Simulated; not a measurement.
# Ru2O6La2, PBE +U: a self-consistent calculation at fixed positions

Program: an electronic-structure code (development build), plane waves with its own PAW datasets. The cell is a known structure type with other elements put in, at an estimated volume. It was generated, and needn't be a real material.

## Input

Lengths are in Å, energies in eV and positions fractional. Keys for the starting density, mixing and convergence are left out.

```yaml
crystal:
  lattice:
    - [0.0, 4.15273223, 4.15273223]
    - [4.15273223, 0.0, 4.15273223]
    - [4.15273223, 4.15273223, 0.0]
  symmetry: { detect: false, time_reversal: true }
  atoms:
    - { symbol: Ru, position: [0.0, 0.0, 0.0], spin: 5.0 }
    - { symbol: Ru, position: [0.5, 0.5, 0.5], spin: 5.0 }
    - { symbol: O, position: [0.75, 0.25, 0.25] }
    - { symbol: O, position: [0.25, 0.75, 0.75] }
    - { symbol: O, position: [0.25, 0.75, 0.25] }
    - { symbol: O, position: [0.75, 0.25, 0.75] }
    - { symbol: O, position: [0.25, 0.25, 0.75] }
    - { symbol: O, position: [0.75, 0.75, 0.25] }
    - { symbol: La, position: [0.25, 0.25, 0.25] }
    - { symbol: La, position: [0.75, 0.75, 0.75] }
kpoints:
  mp_grid: { grid: [4, 4, 4], shift: [0.0, 0.0, 0.0] }
magnetization:
  spin_polarized: true
scf:
  occupations: { method: fermi_dirac, width: 0.0104 }
hamiltonian:
  pseudopotentials: { kind: paw }
  xc: pbe
  hubbard:
    projectors: all-electron-ortho-atomic
    sites: [{ species: Ru, l: d, u_eff: 2.93 }]
basis:
  ecutwfc: 420
```

## Result

- Free energy: -27661.4465 eV per cell, -2766.1446 eV per atom (its zero depends on the PAW datasets)
- Energy extrapolated to zero smearing: -27661.4465 eV per cell
- Valence electrons: 90
- k-points at the start of the run: 36
- Spin: collinear
- Total spin moment of the cell: about 2.0 μB

Electrons near each atom are the smooth valence density's integral over a sphere (radii in Å: Ru 1.40, O 0.95, La 1.40). The spheres may overlap, only waves up to 11 Å⁻¹ are summed, and the values aren't ionic charges. The spin moments are the program's own, from other spheres that don't overlap.

| Atom | Electrons | Spin moment, μB |
|---|---|---|
| Ru 1 | 15.28 | 0.63 |
| Ru 2 | 15.28 | 0.63 |
| O 3 | 5.63 | 0.05 |
| O 4 | 5.63 | 0.05 |
| O 5 | 5.63 | 0.05 |
| O 6 | 5.63 | 0.05 |
| O 7 | 5.63 | 0.05 |
| O 8 | 5.63 | 0.05 |
| La 9 | 7.96 | 0.00 |
| La 10 | 7.96 | 0.00 |

Long-wave Fourier components of the smooth valence density, as the integral over the cell of the density times exp(-iG·r), in electrons:

| h k l | d, Å | Re | Im |
|---|---|---|---|
| 0 1 1 | 4.153 | 22.2 | 0.00 |
| 1 0 1 | 4.153 | 22.2 | 0.00 |
| 1 1 0 | 4.153 | 22.2 | 0.00 |
| 0 1 -1 | 2.936 | 17.4 | 0.00 |
| 1 0 -1 | 2.936 | 17.5 | 0.00 |
| 1 1 2 | 2.936 | 17.5 | 0.00 |
| 1 2 1 | 2.936 | 17.4 | 0.00 |
| 1 -1 0 | 2.936 | 17.4 | 0.00 |
| 2 1 1 | 2.936 | 17.5 | 0.00 |
| 1 0 2 | 2.504 | -0.03 | 0.00 |
| 1 2 0 | 2.504 | 0.10 | 0.00 |
| 1 2 2 | 2.504 | 0.09 | 0.00 |
| 1 -1 1 | 2.504 | -0.10 | 0.00 |
| 1 -1 -1 | 2.504 | -0.08 | 0.00 |

This state isn't known to be the ground state.
